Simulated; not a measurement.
# ZnAl2Se4, PBE: a self-consistent calculation at fixed positions

Program: an electronic-structure code (development build), plane waves with its own PAW datasets. The cell is strained, with displaced atoms. It was generated, and needn't be a real material.

## Input

Lengths are in Å, energies in eV and positions fractional. Keys for the starting density, mixing and convergence are left out.

```yaml
crystal:
  lattice:
    - [-0.00163, 5.702059, 0.001709]
    - [5.701679, -0.00163, 0.001434]
    - [2.848604, 2.848522, -5.646081]
  atoms:
    - { symbol: Zn, position: [0.988996, 0.009631, 0.01711] }
    - { symbol: Al, position: [0.761053, 0.236868, 0.513446] }
    - { symbol: Se, position: [0.34382, 0.3725, 0.73436] }
    - { symbol: Se, position: [0.567268, 0.135864, 0.275955] }
    - { symbol: Se, position: [0.888883, 0.841834, 0.761334] }
    - { symbol: Se, position: [0.150452, 0.636794, 0.205441] }
    - { symbol: Al, position: [0.453278, 0.532024, 0.041634] }
kpoints:
  mp_grid: { grid: [4, 4, 3], shift: [0.0, 0.0, 0.0] }
magnetization:
  spin_polarized: false
scf:
  occupations: { method: cold, width: 0.0718 }
  lower_state_search: "off"
hamiltonian:
  pseudopotentials: { kind: paw }
  xc: pbe
basis:
  ecutwfc: 420
```

## Result

- Free energy: -26273.0473 eV per cell, -3753.2925 eV per atom (its zero depends on the PAW datasets)
- Energy extrapolated to zero smearing: -26273.0473 eV per cell
- Valence electrons: 82
- k-points at the start of the run: 26
- Spin: not polarised

Electrons near each atom are the smooth valence density's integral over a sphere (radii in Å: Zn 1.40, Al 1.40, Se 1.40). The spheres may overlap, only waves up to 11 Å⁻¹ are summed, and the values aren't ionic charges.

| Atom | Electrons |
|---|---|
| Zn 1 | 11.26 |
| Al 2 | 1.89 |
| Se 3 | 15.00 |
| Se 4 | 15.03 |
| Se 5 | 15.04 |
| Se 6 | 15.43 |
| Al 7 | 2.83 |

Long-wave Fourier components of the smooth valence density, as its integral over the cell times exp(-iG·r), in electrons:

| h k l | d, Å | Re | Im |
|---|---|---|---|
| 0 0 1 | 5.648 | 11.7 | -0.74 |
| 1 0 0 | 5.091 | 7.16 | -6.43 |
| 0 1 0 | 5.091 | 6.84 | -0.14 |
| 1 0 1 | 5.089 | 11.7 | 3.40 |
| 0 1 1 | 5.089 | 4.38 | 4.53 |
| 1 -1 0 | 4.033 | 9.76 | -3.70 |
| 1 1 1 | 4.031 | 9.97 | -3.40 |
| 1 -1 -1 | 3.282 | 10.2 | -40.7 |
| 1 1 0 | 3.282 | 5.61 | 45.2 |
| 1 -1 1 | 3.282 | 5.72 | 44.6 |
| 1 1 2 | 3.280 | 17.4 | -46.6 |
| 1 0 -1 | 3.143 | 15.0 | -7.19 |
| 0 1 -1 | 3.143 | 7.42 | 7.75 |
| 0 1 2 | 3.141 | 13.1 | 5.74 |

This state isn't known to be the ground state.
